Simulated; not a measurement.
# Na4Sc4Se8, a composed functional: a self-consistent calculation at fixed positions

Program: an electronic-structure code (development build), plane waves with its own PAW datasets. The cell is a slab in vacuum. It was generated, and needn't be a real material.

## Input

Lengths are in Å, energies in eV and positions fractional. Keys for the starting density, mixing and convergence are left out.

```yaml
crystal:
  lattice:
    - [3.873471, 0.0, 0.0]
    - [-0.307354, -7.296233, 0.0]
    - [0.0, 0.0, 29.27533712]
  atoms:
    - { symbol: Na, position: [0.647736, 0.919362, 0.35669845] }
    - { symbol: Na, position: [0.10707, 0.752026, 0.4808216] }
    - { symbol: Na, position: [0.681991, 0.633164, 0.58360996] }
    - { symbol: Na, position: [0.237329, 0.443446, 0.69691421] }
    - { symbol: Sc, position: [0.111586, 0.403576, 0.3539375] }
    - { symbol: Sc, position: [0.6066, 0.240988, 0.46969333] }
    - { symbol: Sc, position: [0.215582, 0.131926, 0.57767365] }
    - { symbol: Sc, position: [0.745169, 0.940989, 0.70965322] }
    - { symbol: Se, position: [0.155466, 0.698673, 0.2916148] }
    - { symbol: Se, position: [0.630473, 0.558221, 0.40821361] }
    - { symbol: Se, position: [0.170787, 0.386814, 0.51897901] }
    - { symbol: Se, position: [0.633297, 0.291057, 0.63857294] }
    - { symbol: Se, position: [0.649161, 0.244395, 0.29034679] }
    - { symbol: Se, position: [0.146076, 0.087528, 0.41718974] }
    - { symbol: Se, position: [0.708902, 0.945385, 0.53337132] }
    - { symbol: Se, position: [0.187918, 0.804906, 0.64394868] }
kpoints:
  mp_grid: { grid: [5, 3, 1], shift: [0.0, 0.5, 0.0] }
magnetization:
  spin_polarized: false
scf:
  occupations: { method: fermi_dirac }
  lower_state_search: "off"
hamiltonian:
  pseudopotentials: { kind: paw }
  xc: { exchange: r2scan, correlation: pbesol }
efield:
  axis: 3
  dipole_correction: true
basis:
  ecutwfc: 500
```

## Result

- Free energy: -58430.5515 eV per cell, -3651.9095 eV per atom (its zero depends on the PAW datasets)
- Energy extrapolated to zero smearing: -58430.4193 eV per cell
- Valence electrons: 208
- k-points at the start of the run: 8
- Spin: not polarised

Electrons near each atom are the smooth valence density's integral over a sphere (radii in Å: Na 1.40, Sc 1.40, Se 1.40). The spheres may overlap, only waves up to 11 Å⁻¹ are summed, and the values aren't ionic charges.

| Atom | Electrons |
|---|---|
| Na 1 | 8.23 |
| Na 2 | 8.28 |
| Na 3 | 8.28 |
| Na 4 | 8.25 |
| Sc 5 | 9.25 |
| Sc 6 | 9.43 |
| Sc 7 | 9.42 |
| Sc 8 | 9.10 |
| Se 9 | 14.70 |
| Se 10 | 15.11 |
| Se 11 | 15.29 |
| Se 12 | 15.11 |
| Se 13 | 14.78 |
| Se 14 | 15.18 |
| Se 15 | 15.22 |
| Se 16 | 15.06 |

Long-wave Fourier components of the smooth valence density, as its integral over the cell times exp(-iG·r), in electrons:

| h k l | d, Å | Re | Im |
|---|---|---|---|
| 0 0 1 | 29.275 | -142 | -7.76 |
| 0 0 2 | 14.638 | 18.0 | 0.29 |
| 0 0 3 | 9.758 | 38.0 | 10.8 |
| 0 0 4 | 7.319 | -8.52 | -5.35 |
| 0 1 0 | 7.296 | 0.81 | -11.4 |
| 0 1 1 | 7.080 | -6.43 | 20.7 |
| 0 1 -1 | 7.080 | 1.62 | 0.64 |
| 0 1 2 | 6.530 | 9.11 | -16.7 |
| 0 1 -2 | 6.530 | 2.34 | -0.35 |
| 0 0 5 | 5.855 | -24.1 | -9.83 |
| 0 1 3 | 5.843 | -7.51 | 5.87 |
| 0 1 -3 | 5.843 | -6.33 | 4.77 |
| 0 1 4 | 5.167 | 3.87 | -2.63 |
| 0 1 -4 | 5.167 | 2.46 | -2.36 |

This state isn't known to be the ground state.
